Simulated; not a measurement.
# Se4SnCdCu2, PBE: a self-consistent calculation at fixed positions

Program: an electronic-structure code (development build), plane waves with its own PAW datasets. The cell is strained, with displaced atoms. It was generated, and needn't be a real material.

## Input

Lengths are in Å, energies in eV and positions fractional. Keys for the starting density, mixing and convergence are left out.

```yaml
crystal:
  lattice:
    - [-0.002361, 5.919325, -0.000592]
    - [5.915288, -0.002361, -0.000622]
    - [2.957071, 2.959061, -5.782441]
  atoms:
    - { symbol: Se, position: [0.368798, 0.379386, 0.733501] }
    - { symbol: Se, position: [0.613533, 0.149754, 0.25979] }
    - { symbol: Se, position: [0.855305, 0.87121, 0.747483] }
    - { symbol: Se, position: [0.113494, 0.59774, 0.261852] }
    - { symbol: Sn, position: [0.495947, 0.474992, 0.994649] }
    - { symbol: Cd, position: [0.011746, 0.007861, 0.981663] }
    - { symbol: Cu, position: [0.749395, 0.262756, 0.492195] }
    - { symbol: Cu, position: [0.241751, 0.723937, 0.520002] }
kpoints:
  mp_grid: { grid: [4, 4, 3], shift: [0.0, 0.0, 0.0] }
magnetization:
  spin_polarized: false
scf:
  occupations: { method: fermi_dirac }
  lower_state_search: "off"
hamiltonian:
  pseudopotentials: { kind: paw }
  xc: pbe
basis:
  ecutwfc: 420
```

## Result

- Free energy: -49407.6094 eV per cell, -6175.9512 eV per atom (its zero depends on the PAW datasets)
- Energy extrapolated to zero smearing: -49407.6002 eV per cell
- Valence electrons: 136
- k-points at the start of the run: 26
- Spin: not polarised

Electrons near each atom are the smooth valence density's integral over a sphere (radii in Å: Se 1.40, Sn 1.40, Cd 1.40, Cu 1.40). The spheres may overlap, only waves up to 11 Å⁻¹ are summed, and the values aren't ionic charges.

| Atom | Electrons |
|---|---|
| Se 1 | 15.24 |
| Se 2 | 15.13 |
| Se 3 | 15.11 |
| Se 4 | 15.09 |
| Sn 5 | 12.37 |
| Cd 6 | 18.81 |
| Cu 7 | 18.55 |
| Cu 8 | 18.41 |

Long-wave Fourier components of the smooth valence density, as its integral over the cell times exp(-iG·r), in electrons:

| h k l | d, Å | Re | Im |
|---|---|---|---|
| 0 0 1 | 5.782 | -9.32 | 3.69 |
| 1 0 1 | 5.269 | 8.04 | 0.21 |
| 1 0 0 | 5.269 | 5.87 | -0.76 |
| 0 1 1 | 5.267 | 4.75 | 2.67 |
| 0 1 0 | 5.266 | -1.80 | -5.47 |
| 1 -1 0 | 4.186 | -6.41 | -0.75 |
| 1 1 1 | 4.183 | -6.99 | -2.26 |
| 1 -1 -1 | 3.391 | 57.3 | -49.0 |
| 1 -1 1 | 3.391 | 50.0 | 45.1 |
| 1 1 2 | 3.389 | 57.0 | -42.6 |
| 1 1 0 | 3.388 | 49.6 | 48.3 |
| 1 0 2 | 3.230 | 0.32 | 2.39 |
| 1 0 -1 | 3.230 | 3.18 | -1.29 |
| 0 1 2 | 3.230 | 8.71 | 3.54 |

This state isn't known to be the ground state.
